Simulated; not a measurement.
# ZrRb2Cl6, PBE: a self-consistent calculation at fixed positions

Program: an electronic-structure code (development build), plane waves with its own PAW datasets. The cell is strained, with displaced atoms. It was generated, and needn't be a real material.

## Input

Lengths are in Å, energies in eV and positions fractional. Keys for the starting density, mixing and convergence are left out.

```yaml
crystal:
  lattice:
    - [-0.10593, 5.349387, 5.338368]
    - [5.157341, 0.135547, 5.096892]
    - [5.294412, 5.244982, -0.001524]
  atoms:
    - { symbol: Zr, position: [0.005807, 0.991029, 0.025594] }
    - { symbol: Rb, position: [0.217958, 0.238352, 0.281692] }
    - { symbol: Rb, position: [0.766338, 0.743705, 0.73911] }
    - { symbol: Cl, position: [0.777623, 0.242579, 0.217004] }
    - { symbol: Cl, position: [0.219967, 0.764049, 0.250075] }
    - { symbol: Cl, position: [0.20563, 0.792744, 0.77589] }
    - { symbol: Cl, position: [0.786725, 0.249691, 0.740253] }
    - { symbol: Cl, position: [0.237469, 0.205902, 0.76558] }
    - { symbol: Cl, position: [0.781919, 0.790323, 0.184208] }
kpoints:
  mp_grid: { grid: [3, 3, 3], shift: [0.5, 0.5, 0.5] }
magnetization:
  spin_polarized: false
scf:
  occupations: { method: fermi_dirac, width: 0.0174 }
  lower_state_search: "off"
hamiltonian:
  pseudopotentials: { kind: paw }
  xc: pbe
basis:
  ecutwfc: 420
```

## Result

- Free energy: -17212.2624 eV per cell, -1912.4736 eV per atom (its zero depends on the PAW datasets)
- Energy extrapolated to zero smearing: -17212.2624 eV per cell
- Valence electrons: 72
- k-points at the start of the run: 14
- Spin: not polarised

Electrons near each atom are the smooth valence density's integral over a sphere (radii in Å: Zr 1.40, Rb 1.40, Cl 1.28). The spheres may overlap, only waves up to 11 Å⁻¹ are summed, and the values aren't ionic charges.

| Atom | Electrons |
|---|---|
| Zr 1 | 10.41 |
| Rb 2 | 7.43 |
| Rb 3 | 7.43 |
| Cl 4 | 6.29 |
| Cl 5 | 6.31 |
| Cl 6 | 6.30 |
| Cl 7 | 6.23 |
| Cl 8 | 6.30 |
| Cl 9 | 6.34 |

Long-wave Fourier components of the smooth valence density, as the integral over the cell of the density times exp(-iG·r), in electrons:

| h k l | d, Å | Re | Im |
|---|---|---|---|
| 1 0 0 | 6.226 | 18.8 | -0.22 |
| 1 1 1 | 6.062 | 13.8 | -1.13 |
| 0 0 1 | 6.061 | 12.4 | -0.67 |
| 0 1 0 | 5.854 | 15.1 | 0.23 |
| 0 1 1 | 5.274 | 7.77 | 1.90 |
| 1 0 1 | 5.225 | 6.95 | 0.24 |
| 1 1 0 | 5.210 | 8.19 | -2.09 |
| 1 0 -1 | 3.796 | 9.62 | 3.19 |
| 2 1 1 | 3.777 | 9.26 | -0.14 |
| 1 1 2 | 3.726 | 8.28 | 0.08 |
| 1 -1 0 | 3.698 | 9.42 | -2.97 |
| 1 2 1 | 3.623 | 9.54 | -0.02 |
| 0 1 -1 | 3.607 | 9.25 | 3.38 |
| 2 1 0 | 3.226 | 4.51 | -0.33 |

This state isn't known to be the ground state.
